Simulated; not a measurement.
# Br3Al, RPBE: a self-consistent calculation at fixed positions

Program: an electronic-structure code (development build), plane waves with its own PAW datasets. The cell is a known structure type with other elements put in, at an estimated volume. It was generated, and needn't be a real material.

## Input

Lengths are in Å, energies in eV and positions fractional. Keys for the starting density, mixing and convergence are left out.

```yaml
crystal:
  lattice:
    - [3.631584, 0.0, 0.0]
    - [-1.815792, 3.145046, 0.0]
    - [0.0, 0.0, 8.893461]
  atoms:
    - { symbol: Br, position: [0.0, 0.0, 0.0] }
    - { symbol: Br, position: [0.33333, 0.66667, 0.33333] }
    - { symbol: Br, position: [0.66667, 0.33333, 0.66667] }
    - { symbol: Al, position: [0.0, 0.0, 0.5] }
kpoints:
  mp_grid: { grid: [6, 6, 2], shift: [0.0, 0.0, 0.5] }
magnetization:
  spin_polarized: false
scf:
  occupations: { method: gaussian, width: 0.0294 }
  lower_state_search: "off"
hamiltonian:
  pseudopotentials: { kind: paw }
  xc: rpbe
basis:
  ecutwfc: 420
```

## Result

- Free energy: -8910.1354 eV per cell, -2227.5339 eV per atom (its zero depends on the PAW datasets)
- Energy extrapolated to zero smearing: -8910.1348 eV per cell
- Valence electrons: 24
- k-points at the start of the run: 10
- Spin: not polarised

Electrons near each atom are the smooth valence density's integral over a sphere (radii in Å: Br 1.40, Al 1.40). The spheres may overlap, only waves up to 11 Å⁻¹ are summed, and the values aren't ionic charges.

| Atom | Electrons |
|---|---|
| Br 1 | 5.91 |
| Br 2 | 6.12 |
| Br 3 | 6.12 |
| Al 4 | 2.09 |

Long-wave Fourier components of the smooth valence density, as the integral over the cell of the density times exp(-iG·r), in electrons:

| h k l | d, Å | Re | Im |
|---|---|---|---|
| 0 0 1 | 8.893 | -2.16 | 0.00 |
| 0 0 2 | 4.447 | 1.63 | 0.00 |
| 0 1 0 | 3.145 | 0.57 | 0.00 |
| 1 0 0 | 3.145 | 0.57 | 0.00 |
| 1 -1 0 | 3.145 | 0.57 | 0.00 |
| 0 1 1 | 2.965 | 7.90 | 0.00 |
| 0 1 -1 | 2.965 | -0.33 | 0.00 |
| 1 0 1 | 2.965 | -0.33 | 0.00 |
| 1 0 -1 | 2.965 | 7.90 | 0.00 |
| 1 -1 1 | 2.965 | 7.90 | 0.00 |
| 1 -1 -1 | 2.965 | -0.33 | 0.00 |
| 0 0 3 | 2.965 | 7.77 | 0.00 |
| 0 1 -2 | 2.568 | 6.16 | 0.00 |
| 1 0 2 | 2.568 | 6.16 | 0.00 |

This state isn't known to be the ground state.
